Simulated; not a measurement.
# LuBi2O4Br, a composed functional: a self-consistent calculation at fixed positions

Program: an electronic-structure code (development build), plane waves with its own PAW datasets. The cell is a slab in vacuum. It was generated, and needn't be a real material.

## Input

Lengths are in Å, energies in eV and positions fractional. Keys for the starting density, mixing and convergence are left out.

```yaml
crystal:
  lattice:
    - [3.929826, 0.0, 0.0]
    - [0.002756, 3.96319, 0.0]
    - [0.0, 0.0, 24.4714219]
  atoms:
    - { symbol: Lu, position: [0.009236, 0.002052, 0.45217987] }
    - { symbol: Bi, position: [0.511772, 0.477789, 0.34734394] }
    - { symbol: Bi, position: [0.555273, 0.491179, 0.55474633] }
    - { symbol: O, position: [0.491153, 0.998574, 0.39848731] }
    - { symbol: O, position: [0.996246, 0.527257, 0.40988582] }
    - { symbol: O, position: [0.526987, 0.008342, 0.50943742] }
    - { symbol: O, position: [0.029125, 0.515384, 0.51229421] }
    - { symbol: Br, position: [0.00805, 0.98888, 0.65265606] }
kpoints:
  mp_grid: { grid: [5, 5, 1], shift: [0.0, 0.0, 0.0] }
magnetization:
  spin_polarized: false
scf:
  occupations: { method: fermi_dirac, width: 0.0705 }
  lower_state_search: "off"
hamiltonian:
  pseudopotentials: { kind: paw }
  xc: { exchange: r2scan, correlation: pbe }
efield:
  axis: 3
  dipole_correction: true
  amplitude: 0.217
basis:
  ecutwfc: 500
```

## Result

- Free energy: -44630.0374 eV per cell, -5578.7547 eV per atom (its zero depends on the PAW datasets)
- Energy extrapolated to zero smearing: -44630.0021 eV per cell
- Valence electrons: 86
- k-points at the start of the run: 13
- Spin: not polarised

Electrons near each atom are the smooth valence density's integral over a sphere (radii in Å: Lu 1.40, Bi 1.40, O 0.95, Br 1.40). The spheres may overlap, only waves up to 11 Å⁻¹ are summed, and the values aren't ionic charges.

| Atom | Electrons |
|---|---|
| Lu 1 | 22.88 |
| Bi 2 | 12.54 |
| Bi 3 | 12.65 |
| O 4 | 5.65 |
| O 5 | 5.66 |
| O 6 | 5.71 |
| O 7 | 5.73 |
| Br 8 | 5.90 |

Long-wave Fourier components of the smooth valence density, as its integral over the cell times exp(-iG·r), in electrons:

| h k l | d, Å | Re | Im |
|---|---|---|---|
| 0 0 1 | 24.471 | -71.9 | -14.7 |
| 0 0 2 | 12.236 | 39.9 | 21.2 |
| 0 0 3 | 8.157 | -11.1 | -17.7 |
| 0 0 4 | 6.118 | -0.84 | 8.86 |
| 0 0 5 | 4.894 | -0.79 | -1.45 |
| 0 0 6 | 4.079 | 3.66 | -1.25 |
| 0 1 0 | 3.963 | 4.19 | -0.71 |
| 1 0 0 | 3.930 | 4.78 | 2.46 |
| 0 1 1 | 3.912 | -6.92 | 2.27 |
| 0 1 -1 | 3.912 | -5.37 | -1.57 |
| 1 0 1 | 3.880 | -7.80 | 0.72 |
| 1 0 -1 | 3.880 | -6.25 | -4.95 |
| 0 1 2 | 3.770 | 10.5 | 5.10 |
| 0 1 -2 | 3.770 | 9.38 | -4.39 |

This state isn't known to be the ground state.
